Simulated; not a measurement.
# O6Ga2Ca2, r2SCAN: a self-consistent calculation at fixed positions

Program: an electronic-structure code (development build), plane waves with its own PAW datasets. The cell is a known structure type with other elements put in, then strained and with its atoms displaced. It was generated, and needn't be a real material.

## Input

Lengths are in Å, energies in eV and positions fractional. Keys for the starting density, mixing and convergence are left out.

```yaml
crystal:
  lattice:
    - [1.606166, 2.878819, 0.000374]
    - [-1.653231, 2.905992, -0.051809]
    - [0.189797, -0.10801, 12.268612]
  atoms:
    - { symbol: O, position: [0.344361, 0.336643, 0.087985] }
    - { symbol: O, position: [0.651622, 0.670108, 0.586394] }
    - { symbol: O, position: [0.301235, 0.343314, 0.416013] }
    - { symbol: O, position: [0.664453, 0.681649, 0.915159] }
    - { symbol: O, position: [0.989355, 0.987085, 0.242151] }
    - { symbol: O, position: [0.014066, 0.991444, 0.759517] }
    - { symbol: Ga, position: [0.324207, 0.354024, 0.247578] }
    - { symbol: Ga, position: [0.687691, 0.658495, 0.753988] }
    - { symbol: Ca, position: [0.946195, 0.018804, 0.006619] }
    - { symbol: Ca, position: [0.997508, 0.992012, 0.502905] }
kpoints:
  mp_grid: { grid: [6, 6, 2], shift: [0.0, 0.0, 0.0] }
magnetization:
  spin_polarized: false
scf:
  occupations: { method: fermi_dirac }
  lower_state_search: "off"
hamiltonian:
  pseudopotentials: { kind: paw }
  xc: r2scan
basis:
  ecutwfc: 500
```

## Result

- Free energy: -14638.7616 eV per cell, -1463.8762 eV per atom (its zero depends on the PAW datasets)
- Energy extrapolated to zero smearing: -14638.5993 eV per cell
- Valence electrons: 82
- k-points at the start of the run: 40
- Spin: not polarised

Electrons near each atom are the smooth valence density's integral over a sphere (radii in Å: O 0.95, Ga 1.40, Ca 1.40). The spheres may overlap, only waves up to 11 Å⁻¹ are summed, and the values aren't ionic charges.

| Atom | Electrons |
|---|---|
| O 1 | 5.74 |
| O 2 | 5.67 |
| O 3 | 5.66 |
| O 4 | 5.67 |
| O 5 | 5.78 |
| O 6 | 5.76 |
| Ga 7 | 12.96 |
| Ga 8 | 12.86 |
| Ca 9 | 9.21 |
| Ca 10 | 9.14 |

Long-wave Fourier components of the smooth valence density, as its integral over the cell times exp(-iG·r), in electrons:

| h k l | d, Å | Re | Im |
|---|---|---|---|
| 0 0 1 | 12.263 | 1.10 | -0.25 |
| 0 0 2 | 6.131 | -6.59 | -0.85 |
| 0 0 3 | 4.088 | -3.20 | -0.44 |
| 0 0 4 | 3.066 | 28.2 | -1.59 |
| 1 1 0 | 2.892 | 1.90 | 2.64 |
| 0 1 0 | 2.858 | 0.99 | 1.04 |
| 1 1 -1 | 2.825 | -23.1 | 2.61 |
| 1 0 0 | 2.819 | 3.43 | 1.59 |
| 0 1 -1 | 2.806 | 22.5 | -1.53 |
| 1 1 1 | 2.804 | 23.9 | 0.30 |
| 0 1 1 | 2.762 | -21.0 | 0.12 |
| 1 0 1 | 2.759 | -23.2 | 2.38 |
| 1 0 -1 | 2.736 | 21.8 | 2.35 |
| 1 1 -2 | 2.633 | 5.27 | 1.96 |

This state isn't known to be the ground state.
